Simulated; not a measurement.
# RbGa3Ge, r2SCAN: a self-consistent calculation at fixed positions

Program: an electronic-structure code (development build), plane waves with its own PAW datasets. The cell is a known structure type with other elements put in, then strained and with its atoms displaced. It was generated, and needn't be a real material.

## Input

Lengths are in Å, energies in eV and positions fractional. Keys for the starting density, mixing and convergence are left out.

```yaml
crystal:
  lattice:
    - [4.62489, 0.009427, 0.001578]
    - [0.009427, 4.598411, 0.013247]
    - [0.001578, 0.013247, 4.596984]
  atoms:
    - { symbol: Rb, position: [0.995875, 0.028004, 0.011433] }
    - { symbol: Ga, position: [0.479464, 0.526406, 0.009383] }
    - { symbol: Ga, position: [0.984619, 0.493362, 0.477004] }
    - { symbol: Ga, position: [0.559325, 0.023187, 0.466558] }
    - { symbol: Ge, position: [0.570986, 0.487013, 0.543021] }
kpoints:
  mp_grid: { grid: [4, 4, 4], shift: [0.0, 0.5, 0.5] }
magnetization:
  spin_polarized: false
scf:
  occupations: { method: fermi_dirac }
  lower_state_search: "off"
hamiltonian:
  pseudopotentials: { kind: paw }
  xc: r2scan
basis:
  ecutwfc: 500
```

## Result

- Free energy: -18945.9410 eV per cell, -3789.1882 eV per atom (its zero depends on the PAW datasets)
- Energy extrapolated to zero smearing: -18945.8998 eV per cell
- Valence electrons: 62
- k-points at the start of the run: 32
- Spin: not polarised

Electrons near each atom are the smooth valence density's integral over a sphere (radii in Å: Rb 1.40, Ga 1.40, Ge 1.40). The spheres may overlap, only waves up to 11 Å⁻¹ are summed, and the values aren't ionic charges.

| Atom | Electrons |
|---|---|
| Rb 1 | 7.62 |
| Ga 2 | 12.20 |
| Ga 3 | 12.49 |
| Ga 4 | 12.26 |
| Ge 5 | 14.01 |

Long-wave Fourier components of the smooth valence density, as its integral over the cell times exp(-iG·r), in electrons:

| h k l | d, Å | Re | Im |
|---|---|---|---|
| 1 0 0 | 4.625 | -14.5 | 8.84 |
| 0 1 0 | 4.598 | -16.4 | -2.26 |
| 0 0 1 | 4.597 | -15.6 | -1.83 |
| 1 1 0 | 3.268 | 5.87 | -1.27 |
| 1 0 1 | 3.261 | 2.88 | -11.4 |
| 0 1 1 | 3.260 | 5.04 | 0.26 |
| 1 0 -1 | 3.259 | 3.71 | -7.93 |
| 1 -1 0 | 3.254 | 3.57 | 0.15 |
| 0 1 -1 | 3.242 | 5.16 | 6.36 |
| 1 1 1 | 2.669 | 20.8 | 3.63 |
| 1 -1 -1 | 2.661 | 18.6 | 1.82 |
| 1 1 -1 | 2.658 | 17.7 | -4.95 |
| 1 -1 1 | 2.651 | 22.1 | 10.5 |
| 2 0 0 | 2.312 | 28.5 | -8.01 |

This state isn't known to be the ground state.
